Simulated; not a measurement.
# La8Sn4Zn20, revPBE: a self-consistent calculation at fixed positions

Program: an electronic-structure code (development build), plane waves with its own PAW datasets. The cell is a slab in vacuum. It was generated, and needn't be a real material.

## Input

Lengths are in Å, energies in eV and positions fractional. Keys for the starting density, mixing and convergence are left out.

```yaml
crystal:
  lattice:
    - [9.102674, 0.0, 0.0]
    - [-0.55511, -8.7574, 0.0]
    - [0.0, 0.0, 24.9716878]
  atoms:
    - { symbol: La, position: [0.718809, 0.471129, 0.48546835] }
    - { symbol: La, position: [0.705526, 0.566531, 0.65637719] }
    - { symbol: La, position: [0.235226, 0.604633, 0.37411685] }
    - { symbol: La, position: [0.23237, 0.703677, 0.55251539] }
    - { symbol: La, position: [0.98096, 0.023531, 0.34038548] }
    - { symbol: La, position: [0.982425, 0.09942, 0.52379668] }
    - { symbol: La, position: [0.499543, 0.005263, 0.34680935] }
    - { symbol: La, position: [0.48149, 0.094071, 0.51138418] }
    - { symbol: Sn, position: [0.729447, 0.154467, 0.421543] }
    - { symbol: Sn, position: [0.718546, 0.257946, 0.59717226] }
    - { symbol: Sn, position: [0.236982, 0.948541, 0.44147098] }
    - { symbol: Sn, position: [0.209373, 0.032568, 0.60612864] }
    - { symbol: Zn, position: [0.881225, 0.654531, 0.37904044] }
    - { symbol: Zn, position: [0.84823, 0.740691, 0.54791921] }
    - { symbol: Zn, position: [0.380058, 0.449477, 0.48593016] }
    - { symbol: Zn, position: [0.345902, 0.524189, 0.65660145] }
    - { symbol: Zn, position: [0.09607, 0.459859, 0.48546132] }
    - { symbol: Zn, position: [0.06239, 0.522076, 0.65961452] }
    - { symbol: Zn, position: [0.608345, 0.653659, 0.37865755] }
    - { symbol: Zn, position: [0.591231, 0.73755, 0.55344838] }
    - { symbol: Zn, position: [0.977767, 0.346218, 0.40433193] }
    - { symbol: Zn, position: [0.939989, 0.427892, 0.57705283] }
    - { symbol: Zn, position: [0.471535, 0.75115, 0.45928684] }
    - { symbol: Zn, position: [0.439751, 0.827139, 0.62946976] }
    - { symbol: Zn, position: [0.002466, 0.757301, 0.45889067] }
    - { symbol: Zn, position: [0.984079, 0.825885, 0.63139122] }
    - { symbol: Zn, position: [0.501323, 0.357048, 0.40438507] }
    - { symbol: Zn, position: [0.485626, 0.424024, 0.58008622] }
    - { symbol: Zn, position: [0.740413, 0.85138, 0.44789641] }
    - { symbol: Zn, position: [0.716952, 0.953295, 0.61687676] }
    - { symbol: Zn, position: [0.23954, 0.251573, 0.41504802] }
    - { symbol: Zn, position: [0.2206, 0.338837, 0.58471522] }
kpoints:
  mp_grid: { grid: [2, 2, 1], shift: [0.0, 0.0, 0.0] }
magnetization:
  spin_polarized: false
scf:
  occupations: { method: fermi_dirac }
  lower_state_search: "off"
hamiltonian:
  pseudopotentials: { kind: paw }
  xc: revpbe
efield:
  axis: 3
  dipole_correction: true
basis:
  ecutwfc: 420
```

## Result

- Free energy: -140636.6987 eV per cell, -4394.8968 eV per atom (its zero depends on the PAW datasets)
- Energy extrapolated to zero smearing: -140636.2821 eV per cell
- Valence electrons: 384
- k-points at the start of the run: 4
- Spin: not polarised

Electrons near each atom are the smooth valence density's integral over a sphere (radii in Å: La 1.40, Sn 1.40, Zn 1.40). The spheres may overlap, only waves up to 11 Å⁻¹ are summed, and the values aren't ionic charges.

| Atom | Electrons |
|---|---|
| La 1 | 8.28 |
| La 2 | 8.22 |
| La 3 | 8.14 |
| La 4 | 8.29 |
| La 5 | 8.12 |
| La 6 | 8.21 |
| La 7 | 8.18 |
| La 8 | 8.22 |
| Sn 9 | 12.42 |
| Sn 10 | 12.44 |
| Sn 11 | 12.38 |
| Sn 12 | 12.33 |
| Zn 13 | 11.19 |
| Zn 14 | 11.36 |
| Zn 15 | 11.38 |
| Zn 16 | 11.18 |
| Zn 17 | 11.32 |
| Zn 18 | 11.09 |
| Zn 19 | 11.21 |
| Zn 20 | 11.41 |
| Zn 21 | 11.23 |
| Zn 22 | 11.42 |
| Zn 23 | 11.34 |
| Zn 24 | 11.16 |
| Zn 25 | 11.36 |
| Zn 26 | 11.13 |
| Zn 27 | 11.27 |
| Zn 28 | 11.45 |
| Zn 29 | 11.26 |
| Zn 30 | 11.11 |
| Zn 31 | 11.24 |
| Zn 32 | 11.24 |

Long-wave Fourier components of the smooth valence density, as its integral over the cell times exp(-iG·r), in electrons:

| h k l | d, Å | Re | Im |
|---|---|---|---|
| 0 0 1 | 24.972 | -313 | 15.4 |
| 0 0 2 | 12.486 | 147 | -16.4 |
| 1 0 0 | 9.084 | -0.96 | 2.57 |
| 0 1 0 | 8.757 | -32.4 | 26.7 |
| 1 0 1 | 8.537 | 7.67 | -1.18 |
| 1 0 -1 | 8.537 | -3.50 | -3.77 |
| 0 0 3 | 8.324 | 12.0 | 0.25 |
| 0 1 1 | 8.264 | 16.9 | -34.9 |
| 0 1 -1 | 8.264 | 34.6 | -2.01 |
| 1 0 2 | 7.346 | -9.31 | -0.27 |
| 1 0 -2 | 7.346 | 1.65 | 3.00 |
| 0 1 2 | 7.170 | -1.39 | 15.1 |
| 0 1 -2 | 7.170 | -20.6 | -11.8 |
| 1 -1 0 | 6.514 | 17.7 | 14.1 |

This state isn't known to be the ground state.
